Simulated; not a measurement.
# ZnFeSb, PBEsol: a self-consistent calculation at fixed positions

Program: an electronic-structure code (development build), plane waves with its own PAW datasets. The cell is strained, with displaced atoms. It was generated, and needn't be a real material.

## Input

Lengths are in Å, energies in eV and positions fractional. Keys for the starting density, mixing and convergence are left out.

```yaml
crystal:
  lattice:
    - [0.060721, 2.820838, 2.821572]
    - [2.826605, 0.068842, 2.813452]
    - [2.829774, 2.815887, 0.065672]
  atoms:
    - { symbol: Zn, position: [0.766271, 0.728686, 0.735695] }
    - { symbol: Fe, position: [0.225981, 0.239713, 0.282574], spin: 4, spin_axis: [1.0, 0.0, 0.0] }
    - { symbol: Sb, position: [0.010913, 0.967094, 0.006412] }
kpoints:
  mp_grid: { grid: [6, 6, 6], shift: [0.5, 0.0, 0.0] }
magnetization:
  noncollinear: true
  spin_orbit: false
  spin_spiral: { q: [0.5, 0.0, 0.0] }
scf:
  occupations: { method: methfessel_paxton, width: 0.0808 }
hamiltonian:
  pseudopotentials: { kind: paw }
  xc: pbesol
basis:
  ecutwfc: 420
```

## Result

- Free energy: -14135.1754 eV per cell, -4711.7251 eV per atom (its zero depends on the PAW datasets)
- Energy extrapolated to zero smearing: -14135.1753 eV per cell
- Valence electrons: 43
- k-points at the start of the run: 108
- Spin: spinor wavefunctions, with every site's spin moment under 0.01 μB

Electrons near each atom are the smooth valence density's integral over a sphere (radii in Å: Zn 1.40, Fe 1.40, Sb 1.40). The spheres may overlap, only waves up to 11 Å⁻¹ are summed, and the values aren't ionic charges.

| Atom | Electrons |
|---|---|
| Zn 1 | 11.96 |
| Fe 2 | 16.29 |
| Sb 3 | 13.94 |

Long-wave Fourier components of the smooth valence density, as its integral over the cell times exp(-iG·r), in electrons:

| h k l | d, Å | Re | Im |
|---|---|---|---|
| 1 1 1 | 3.295 | 10.5 | 4.30 |
| 1 0 0 | 3.201 | 12.0 | -3.80 |
| 0 0 1 | 3.194 | 6.07 | -3.40 |
| 0 1 0 | 3.189 | 8.71 | -1.38 |
| 0 1 1 | 2.797 | -10.5 | 1.17 |
| 1 1 0 | 2.784 | -10.5 | -1.46 |
| 1 0 1 | 2.783 | -10.7 | -0.22 |
| 1 1 2 | 1.995 | 20.2 | 0.04 |
| 2 1 1 | 1.994 | 20.5 | 1.65 |
| 1 2 1 | 1.993 | 20.0 | 3.97 |
| 1 0 -1 | 1.953 | 19.5 | 1.52 |
| 1 -1 0 | 1.951 | 19.7 | -2.28 |
| 0 1 -1 | 1.943 | 19.5 | 3.81 |
| 1 2 2 | 1.709 | 1.75 | -0.61 |

This state isn't known to be the ground state.
